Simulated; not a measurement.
# C3NF7, r2SCANh: a self-consistent calculation at fixed positions

Program: an electronic-structure code (development build), plane waves with its own PAW datasets. The system is an isolated atom, molecule or cluster in a periodic box.

## Input

Lengths are in Å, energies in eV and positions fractional. Keys for the starting density, mixing and convergence are left out.

```yaml
crystal:
  lattice:
    - [13.733719, 0.0, 0.0]
    - [0.0, 14.842196, 0.0]
    - [0.0, 0.0, 13.389245]
  atoms:
    - { symbol: C, position: [0.555399947, 0.599092853, 0.488529255] }
    - { symbol: "N", position: [0.521954937, 0.536891818, 0.431651706] }
    - { symbol: C, position: [0.443598274, 0.476745734, 0.462984689] }
    - { symbol: C, position: [0.485204096, 0.405868765, 0.534177001] }
    - { symbol: F, position: [0.523140238, 0.615585306, 0.578648973] }
    - { symbol: F, position: [0.624889378, 0.652904205, 0.451913668] }
    - { symbol: F, position: [0.375110622, 0.522257561, 0.51130737] }
    - { symbol: F, position: [0.404476391, 0.436870077, 0.384761324] }
    - { symbol: F, position: [0.55562537, 0.360019102, 0.486809453] }
    - { symbol: F, position: [0.520931733, 0.441587629, 0.615238676] }
    - { symbol: F, position: [0.411617264, 0.347095795, 0.558642591] }
kpoints:
  mp_grid: { grid: [1, 1, 1], shift: [0, 0, 0] }
magnetization:
  spin_polarized: false
scf:
  occupations: { method: fermi_dirac, width: 0.0461 }
hamiltonian:
  pseudopotentials: { kind: paw }
  xc: r2scanh
basis:
  ecutwfc: 500
```

## Result

- Free energy: -6801.5621 eV per cell, -618.3238 eV per atom (its zero depends on the PAW datasets)
- Valence electrons: 66
- k-points at the start of the run: 1
- Spin: not polarised

Electrons near each atom are the smooth valence density's integral over a sphere (radii in Å: C 1.06, N 1.02, F 0.96). The spheres may overlap, only waves up to 11 Å⁻¹ are summed, and the values aren't ionic charges.

| Atom | Electrons |
|---|---|
| C 1 | 5.60 |
| N 2 | 5.49 |
| C 3 | 5.64 |
| C 4 | 5.80 |
| F 5 | 6.89 |
| F 6 | 6.85 |
| F 7 | 6.92 |
| F 8 | 6.91 |
| F 9 | 6.89 |
| F 10 | 6.93 |
| F 11 | 6.86 |

Long-wave Fourier components of the smooth valence density, as its integral over the cell times exp(-iG·r), in electrons:

| h k l | d, Å | Re | Im |
|---|---|---|---|
| 0 1 0 | 14.842 | -52.2 | -4.36 |
| 1 0 0 | 13.734 | -57.4 | -3.03 |
| 0 0 1 | 13.389 | -59.0 | 1.16 |
| 1 1 0 | 10.080 | 38.0 | 9.20 |
| 1 -1 0 | 10.080 | 53.1 | -0.21 |
| 0 1 1 | 9.942 | 48.1 | 3.08 |
| 0 1 -1 | 9.942 | 44.4 | 3.86 |
| 1 0 1 | 9.587 | 50.9 | 0.26 |
| 1 0 -1 | 9.587 | 51.3 | 4.45 |
| 1 1 1 | 8.053 | -33.9 | -5.58 |
| 1 1 -1 | 8.053 | -33.3 | -9.93 |
| 1 -1 1 | 8.053 | -44.4 | 0.22 |
| 1 -1 -1 | 8.053 | -49.3 | -0.09 |
| 0 2 0 | 7.421 | 21.1 | 6.25 |

This state isn't known to be the ground state.
